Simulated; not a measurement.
# F6Li2Hf, PBE: a self-consistent calculation at fixed positions

Program: an electronic-structure code (development build), plane waves with its own PAW datasets. The cell is a known structure type with other elements put in, at an estimated volume. It was generated, and needn't be a real material.

## Input

Lengths are in Å, energies in eV and positions fractional. Keys for the starting density, mixing and convergence are left out.

```yaml
crystal:
  lattice:
    - [5.007753, 0.0, 0.0]
    - [-2.503877, 4.336845, 0.0]
    - [0.0, 0.0, 4.68597]
  atoms:
    - { symbol: F, position: [0.333, 0.0, 0.24] }
    - { symbol: F, position: [0.0, 0.333, 0.24] }
    - { symbol: F, position: [0.667, 0.667, 0.24] }
    - { symbol: F, position: [0.0, 0.667, 0.76] }
    - { symbol: F, position: [0.667, 0.0, 0.76] }
    - { symbol: F, position: [0.333, 0.333, 0.76] }
    - { symbol: Li, position: [0.3333, 0.6667, 0.5] }
    - { symbol: Li, position: [0.6667, 0.3333, 0.5] }
    - { symbol: Hf, position: [0.0, 0.0, 0.0] }
kpoints:
  mp_grid: { grid: [4, 4, 4], shift: [0.0, 0.0, 0.5] }
magnetization:
  spin_polarized: false
scf:
  occupations: { method: fermi_dirac }
  lower_state_search: "off"
hamiltonian:
  pseudopotentials: { kind: paw }
  xc: pbe
basis:
  ecutwfc: 420
```

## Result

- Free energy: -20995.1058 eV per cell, -2332.7895 eV per atom (its zero depends on the PAW datasets)
- Energy extrapolated to zero smearing: -20995.1058 eV per cell
- Valence electrons: 74
- k-points at the start of the run: 20
- Spin: not polarised

Electrons near each atom are the smooth valence density's integral over a sphere (radii in Å: F 0.96, Li 1.40, Hf 1.40). The spheres may overlap, only waves up to 11 Å⁻¹ are summed, and the values aren't ionic charges.

| Atom | Electrons |
|---|---|
| F 1 | 6.76 |
| F 2 | 6.76 |
| F 3 | 6.76 |
| F 4 | 6.76 |
| F 5 | 6.76 |
| F 6 | 6.76 |
| Li 7 | 3.19 |
| Li 8 | 3.19 |
| Hf 9 | 24.45 |

Long-wave Fourier components of the smooth valence density, as its integral over the cell times exp(-iG·r), in electrons:

| h k l | d, Å | Re | Im |
|---|---|---|---|
| 0 0 1 | 4.686 | 19.2 | 0.00 |
| 1 0 0 | 4.337 | 18.5 | 0.00 |
| 0 1 0 | 4.337 | 18.5 | 0.00 |
| 1 -1 0 | 4.337 | 18.5 | 0.00 |
| 0 1 1 | 3.183 | 19.8 | 0.00 |
| 0 1 -1 | 3.183 | 19.8 | 0.00 |
| 1 0 1 | 3.183 | 19.8 | 0.00 |
| 1 0 -1 | 3.183 | 19.8 | 0.00 |
| 1 -1 1 | 3.183 | 19.8 | 0.00 |
| 1 -1 -1 | 3.183 | 19.8 | 0.00 |
| 1 1 0 | 2.504 | 3.87 | 0.00 |
| 2 -1 0 | 2.504 | 3.87 | 0.00 |
| 1 -2 0 | 2.504 | 3.87 | 0.00 |
| 0 0 2 | 2.343 | -10.1 | 0.00 |

This state isn't known to be the ground state.
